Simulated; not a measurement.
# O3PbTi, HSE06: a self-consistent calculation at fixed positions

Program: an electronic-structure code (development build), plane waves with its own PAW datasets. The cell matches entry 1521255 of the Crystallography Open Database, at 1.000 times its volume per atom.

## Input

Lengths are in Å, energies in eV and positions fractional. Keys for the starting density, mixing and convergence are left out.

```yaml
crystal:
  lattice:
    - [3.9039, 0.0, 0.0]
    - [0.0, 3.9039, 0.0]
    - [0.0, 0.0, 4.1348]
  atoms:
    - { symbol: O, position: [0.5, 0.0, 0.613] }
    - { symbol: O, position: [0.0, 0.5, 0.613] }
    - { symbol: O, position: [0.5, 0.5, 0.1339] }
    - { symbol: Pb, position: [0.0, 0.0, 0.0] }
    - { symbol: Ti, position: [0.5, 0.5, 0.5281], spin: 1.0 }
kpoints:
  mp_grid: { grid: [3, 3, 3], shift: [0, 0, 0] }
magnetization:
  spin_polarized: true
scf:
  occupations: { method: gaussian, width: 0.1731 }
hamiltonian:
  pseudopotentials: { kind: paw }
  xc: hse06
basis:
  ecutwfc: 420
```

## Result

The hybrid ran on the mesh above. Its free energy and density were then corrected to a 5×5×4 mesh, by adding the change that a PBE run showed between the two meshes.

- Free energy: -16114.7067 eV per cell, -3222.9413 eV per atom (its zero depends on the PAW datasets)
- Valence electrons: 44
- k-points at the start of the run: 6
- Spin: collinear, with every site's spin moment under 0.01 μB

Electrons near each atom are the smooth valence density's integral over a sphere (radii in Å: O 0.95, Pb 1.40, Ti 1.40). The spheres may overlap, only waves up to 11 Å⁻¹ are summed, and the values aren't ionic charges.

| Atom | Electrons |
|---|---|
| O 1 | 5.75 |
| O 2 | 5.75 |
| O 3 | 5.84 |
| Pb 4 | 11.80 |
| Ti 5 | 12.46 |

Long-wave Fourier components of the smooth valence density, as its integral over the cell times exp(-iG·r), in electrons:

| h k l | d, Å | Re | Im |
|---|---|---|---|
| 0 0 1 | 4.135 | -3.50 | 4.42 |
| 0 1 0 | 3.904 | -4.31 | 0.00 |
| 1 0 0 | 3.904 | -4.31 | 0.00 |
| 0 1 1 | 2.839 | 10.9 | 2.04 |
| 0 1 -1 | 2.839 | 10.9 | -2.04 |
| 1 0 1 | 2.839 | 10.9 | 2.04 |
| 1 0 -1 | 2.839 | 10.9 | -2.04 |
| 1 1 0 | 2.760 | 9.18 | 0.00 |
| 1 -1 0 | 2.760 | 9.18 | 0.00 |
| 1 1 1 | 2.296 | 7.77 | -6.52 |
| 1 1 -1 | 2.296 | 7.77 | 6.52 |
| 1 -1 1 | 2.296 | 7.77 | -6.52 |
| 1 -1 -1 | 2.296 | 7.77 | 6.52 |
| 0 0 2 | 2.067 | 9.73 | -11.2 |

This state isn't known to be the ground state. A hybrid can settle in a wrong state on a partly filled d or f shell, so these values are doubtful.
